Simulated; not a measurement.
# Rb2F6Ge, r2SCAN: a self-consistent calculation at fixed positions

Program: an electronic-structure code (development build), plane waves with its own PAW datasets. The cell is strained, with displaced atoms. It was generated, and needn't be a real material.

## Input

Lengths are in Å, energies in eV and positions fractional. Keys for the starting density, mixing and convergence are left out.

```yaml
crystal:
  lattice:
    - [5.686605, -0.053164, -0.041113]
    - [-2.889344, 4.986788, 0.019512]
    - [-0.033837, -0.000992, 4.691711]
  atoms:
    - { symbol: Rb, position: [0.338605, 0.663189, 0.693593] }
    - { symbol: Rb, position: [0.668483, 0.345567, 0.293384] }
    - { symbol: F, position: [0.14807, 0.865222, 0.230449] }
    - { symbol: F, position: [0.150235, 0.290692, 0.201849] }
    - { symbol: F, position: [0.709925, 0.841703, 0.208869] }
    - { symbol: F, position: [0.865062, 0.133625, 0.802562] }
    - { symbol: F, position: [0.271772, 0.127232, 0.787684] }
    - { symbol: F, position: [0.84481, 0.710507, 0.77765] }
    - { symbol: Ge, position: [0.987624, 0.977413, 0.003157] }
kpoints:
  mp_grid: { grid: [4, 4, 4], shift: [0.5, 0.5, 0.5] }
magnetization:
  spin_polarized: false
scf:
  occupations: { method: cold, width: 0.1842 }
  lower_state_search: "off"
hamiltonian:
  pseudopotentials: { kind: paw }
  xc: r2scan
total_charge: 1
basis:
  ecutwfc: 500
```

## Result

- Free energy: -15727.5586 eV per cell, -1747.5065 eV per atom (its zero depends on the PAW datasets)
- Energy extrapolated to zero smearing: -15727.5505 eV per cell
- Valence electrons: 73
- k-points at the start of the run: 32
- Spin: not polarised

Electrons near each atom are the smooth valence density's integral over a sphere (radii in Å: Rb 1.40, F 0.96, Ge 1.40). The spheres may overlap, only waves up to 11 Å⁻¹ are summed, and the values aren't ionic charges.

| Atom | Electrons |
|---|---|
| Rb 1 | 7.43 |
| Rb 2 | 7.44 |
| F 3 | 6.76 |
| F 4 | 6.68 |
| F 5 | 6.80 |
| F 6 | 6.79 |
| F 7 | 6.73 |
| F 8 | 6.79 |
| Ge 9 | 17.03 |

Long-wave Fourier components of the smooth valence density, as its integral over the cell times exp(-iG·r), in electrons:

| h k l | d, Å | Re | Im |
|---|---|---|---|
| 1 -1 0 | 4.973 | 20.3 | -0.85 |
| 0 1 0 | 4.960 | 17.7 | 2.69 |
| 1 0 0 | 4.893 | 17.9 | 0.69 |
| 0 0 1 | 4.691 | 16.4 | -0.46 |
| 1 -1 -1 | 3.434 | 16.9 | 0.49 |
| 0 1 -1 | 3.409 | 15.8 | -1.02 |
| 1 0 -1 | 3.408 | 13.1 | 0.96 |
| 0 1 1 | 3.407 | 12.8 | 0.55 |
| 1 -1 1 | 3.392 | 12.3 | 1.12 |
| 1 0 1 | 3.365 | 15.1 | 1.90 |
| 1 -2 0 | 2.882 | 8.88 | -2.91 |
| 2 -1 0 | 2.843 | 9.01 | 1.01 |
| 1 1 0 | 2.835 | 8.02 | -0.33 |
| 2 -2 0 | 2.486 | -7.58 | -0.23 |

This state isn't known to be the ground state.
